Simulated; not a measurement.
# Ge2Nd2Tl2, HSE06: a self-consistent calculation at fixed positions

Program: an electronic-structure code (development build), plane waves with its own PAW datasets. The cell is a known structure type with other elements put in, at an estimated volume. It was generated, and needn't be a real material.

## Input

Lengths are in Å, energies in eV and positions fractional. Keys for the starting density, mixing and convergence are left out.

```yaml
crystal:
  lattice:
    - [4.559861, 0.0, 0.0]
    - [0.0, 4.559861, 0.0]
    - [0.0, 0.0, 7.473105]
  atoms:
    - { symbol: Ge, position: [0.0, 0.5, 0.81] }
    - { symbol: Ge, position: [0.5, 0.0, 0.19] }
    - { symbol: Nd, position: [0.0, 0.5, 0.31] }
    - { symbol: Nd, position: [0.5, 0.0, 0.69] }
    - { symbol: Tl, position: [0.0, 0.0, 0.0] }
    - { symbol: Tl, position: [0.5, 0.5, 0.0] }
kpoints:
  mp_grid: { grid: [2, 2, 1], shift: [0, 0, 0] }
magnetization:
  spin_polarized: false
scf:
  occupations: { method: gaussian, width: 0.0718 }
hamiltonian:
  pseudopotentials: { kind: paw }
  xc: hse06
basis:
  ecutwfc: 420
```

## Result

The hybrid ran on the mesh above. Its free energy and density were then corrected to a 4×4×3 mesh, by adding the change that a PBE run showed between the two meshes.

- Free energy: -46147.0589 eV per cell, -7691.1765 eV per atom (its zero depends on the PAW datasets)
- Valence electrons: 82
- Spin: not polarised

Electrons near each atom are the smooth valence density's integral over a sphere (radii in Å: Ge 1.40, Nd 1.40, Tl 1.40). The spheres may overlap, only waves up to 11 Å⁻¹ are summed, and the values aren't ionic charges.

| Atom | Electrons |
|---|---|
| Ge 1 | 13.03 |
| Ge 2 | 13.03 |
| Nd 3 | 11.50 |
| Nd 4 | 11.50 |
| Tl 5 | 11.65 |
| Tl 6 | 11.65 |

Long-wave Fourier components of the smooth valence density, as its integral over the cell times exp(-iG·r), in electrons:

| h k l | d, Å | Re | Im |
|---|---|---|---|
| 0 0 1 | 7.473 | 23.8 | 0.00 |
| 0 1 1 | 3.893 | 0.01 | -4.57 |
| 0 1 -1 | 3.893 | 0.01 | 4.65 |
| 1 0 1 | 3.893 | 0.01 | 4.57 |
| 1 0 -1 | 3.893 | 0.01 | -4.65 |
| 0 0 2 | 3.737 | -11.1 | 0.00 |
| 1 1 0 | 3.224 | -19.5 | 0.00 |
| 1 -1 0 | 3.224 | -19.3 | -0.03 |
| 1 1 1 | 2.961 | 11.4 | 0.00 |
| 1 1 -1 | 2.961 | 11.4 | 0.00 |
| 1 -1 1 | 2.961 | 11.2 | -0.03 |
| 1 -1 -1 | 2.961 | 11.2 | -0.03 |
| 0 1 2 | 2.890 | -0.05 | -21.4 |
| 0 1 -2 | 2.890 | -0.03 | 21.5 |

This state isn't known to be the ground state.
